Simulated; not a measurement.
# COH3, r2SCAN: a self-consistent calculation at fixed positions

Program: an electronic-structure code (development build), plane waves with its own PAW datasets. The system is an isolated atom, molecule or cluster in a periodic box.

## Input

Lengths are in Å, energies in eV and positions fractional. Keys for the starting density, mixing and convergence are left out.

```yaml
crystal:
  lattice:
    - [9.462626, 0.0, 0.0]
    - [0.0, 11.607893, 0.0]
    - [0.0, 0.0, 11.310795]
  atoms:
    - { symbol: C, position: [0.457575636, 0.487667121, 0.511578261], spin: 1.0 }
    - { symbol: O, position: [0.534038909, 0.512093292, 0.411020826] }
    - { symbol: H, position: [0.468665813, 0.551692897, 0.588979174] }
    - { symbol: H, position: [0.478344681, 0.400055506, 0.541781941] }
    - { symbol: H, position: [0.542424364, 0.599944494, 0.412565561] }
kpoints:
  mp_grid: { grid: [1, 1, 1], shift: [0.0, 0.0, 0.0] }
magnetization:
  spin_polarized: true
scf:
  occupations: { method: gaussian, width: 0.1119 }
hamiltonian:
  pseudopotentials: { kind: paw }
  xc: r2scan
basis:
  ecutwfc: 500
```

## Result

- Free energy: -865.7550 eV per cell, -173.1510 eV per atom (its zero depends on the PAW datasets)
- Energy extrapolated to zero smearing: -865.7550 eV per cell
- Valence electrons: 13
- k-points at the start of the run: 1
- Spin: collinear
- Total spin moment of the cell: about 1.0 μB

Electrons near each atom are the smooth valence density's integral over a sphere (radii in Å: C 1.06, O 0.95, H 0.66). The spheres may overlap, only waves up to 11 Å⁻¹ are summed, and the values aren't ionic charges. The spin moments are the program's own, from other spheres that don't overlap.

| Atom | Electrons | Spin moment, μB |
|---|---|---|
| C 1 | 4.44 | 0.17 |
| O 2 | 5.94 | 0.08 |
| H 3 | 0.81 | 0.00 |
| H 4 | 0.88 | 0.00 |
| H 5 | 0.92 | 0.00 |

Long-wave Fourier components of the smooth valence density, as its integral over the cell times exp(-iG·r), in electrons:

| h k l | d, Å | Re | Im |
|---|---|---|---|
| 0 1 0 | 11.608 | -12.3 | 0.32 |
| 0 0 1 | 11.311 | -11.4 | -2.63 |
| 1 0 0 | 9.463 | -12.0 | 0.12 |
| 0 1 1 | 8.101 | 11.1 | 2.40 |
| 0 1 -1 | 8.101 | 10.2 | -2.74 |
| 1 1 0 | 7.334 | 11.1 | -0.45 |
| 1 -1 0 | 7.334 | 11.6 | 0.16 |
| 1 0 1 | 7.258 | 11.5 | 2.52 |
| 1 0 -1 | 7.258 | 9.54 | -2.42 |
| 1 1 1 | 6.154 | -11.0 | -2.18 |
| 1 1 -1 | 6.154 | -8.32 | 2.45 |
| 1 -1 1 | 6.154 | -10.6 | -2.70 |
| 1 -1 -1 | 6.154 | -9.66 | 2.33 |
| 0 2 0 | 5.804 | 10.3 | -0.65 |

This state isn't known to be the ground state.
